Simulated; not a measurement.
# B4Ru2Cd4Au4, LDA: a self-consistent calculation at fixed positions

Program: an electronic-structure code (development build), plane waves with its own PAW datasets. The cell is a stack of two films. It was generated, and needn't be a real material.

## Input

Lengths are in Å, energies in eV and positions fractional. Keys for the starting density, mixing and convergence are left out.

```yaml
crystal:
  lattice:
    - [4.486083, -0.172022, -0.020813]
    - [0.116214, -3.04092, 0.061099]
    - [-0.073314, -0.318583, 15.549789]
  atoms:
    - { symbol: B, position: [0.131934, 0.255202, 0.238531] }
    - { symbol: B, position: [0.107502, 0.275404, 0.069623] }
    - { symbol: B, position: [0.850472, 0.766793, 0.100819] }
    - { symbol: B, position: [0.867465, 0.738766, 0.202462] }
    - { symbol: Ru, position: [0.61105, 0.255346, 0.008941] }
    - { symbol: Ru, position: [0.330598, 0.807193, 0.144732] }
    - { symbol: Cd, position: [0.863683, 0.647234, 0.350632] }
    - { symbol: Cd, position: [0.887966, 0.673193, 0.690616] }
    - { symbol: Cd, position: [0.222103, 0.723575, 0.535757] }
    - { symbol: Cd, position: [0.209384, 0.711348, 0.876618] }
    - { symbol: Au, position: [0.370408, 0.245731, 0.358241] }
    - { symbol: Au, position: [0.337707, 0.216235, 0.696117] }
    - { symbol: Au, position: [0.746235, 0.165885, 0.53111] }
    - { symbol: Au, position: [0.714583, 0.216992, 0.869394] }
kpoints:
  mp_grid: { grid: [4, 6, 2], shift: [0.5, 0.0, 0.0] }
magnetization:
  spin_polarized: false
scf:
  occupations: { method: fermi_dirac, width: 0.011 }
  lower_state_search: "off"
hamiltonian:
  pseudopotentials: { kind: paw }
  xc: lda
basis:
  ecutwfc: 420
```

## Result

- Free energy: -96041.3317 eV per cell, -6860.0951 eV per atom (its zero depends on the PAW datasets)
- Energy extrapolated to zero smearing: -96041.3307 eV per cell
- Valence electrons: 200
- k-points at the start of the run: 24
- Spin: not polarised

Electrons near each atom are the smooth valence density's integral over a sphere (radii in Å: B 1.15, Ru 1.40, Cd 1.40, Au 1.40). The spheres may overlap, only waves up to 11 Å⁻¹ are summed, and the values aren't ionic charges.

| Atom | Electrons |
|---|---|
| B 1 | 2.87 |
| B 2 | 2.87 |
| B 3 | 3.19 |
| B 4 | 3.03 |
| Ru 5 | 15.36 |
| Ru 6 | 15.43 |
| Cd 7 | 19.07 |
| Cd 8 | 19.06 |
| Cd 9 | 19.00 |
| Cd 10 | 18.89 |
| Au 11 | 18.05 |
| Au 12 | 18.01 |
| Au 13 | 17.96 |
| Au 14 | 18.21 |

Long-wave Fourier components of the smooth valence density, as its integral over the cell times exp(-iG·r), in electrons:

| h k l | d, Å | Re | Im |
|---|---|---|---|
| 0 0 1 | 15.540 | -16.0 | 19.0 |
| 0 0 2 | 7.770 | 4.20 | 10.3 |
| 0 0 3 | 5.180 | 7.17 | 5.21 |
| 1 0 0 | 4.476 | -1.70 | -5.55 |
| 1 0 -1 | 4.315 | -10.8 | -4.34 |
| 1 0 1 | 4.288 | -16.6 | 7.17 |
| 1 0 -2 | 3.898 | -0.36 | 8.46 |
| 0 0 4 | 3.885 | -29.3 | -6.53 |
| 1 0 2 | 3.859 | -19.7 | 8.44 |
| 1 0 -3 | 3.406 | -0.84 | 10.1 |
| 1 0 3 | 3.367 | -1.46 | 20.2 |
| 0 0 5 | 3.108 | -44.0 | 27.7 |
| 0 1 0 | 3.032 | -5.83 | 3.69 |
| 0 1 1 | 2.999 | 7.74 | -4.41 |

This state isn't known to be the ground state.
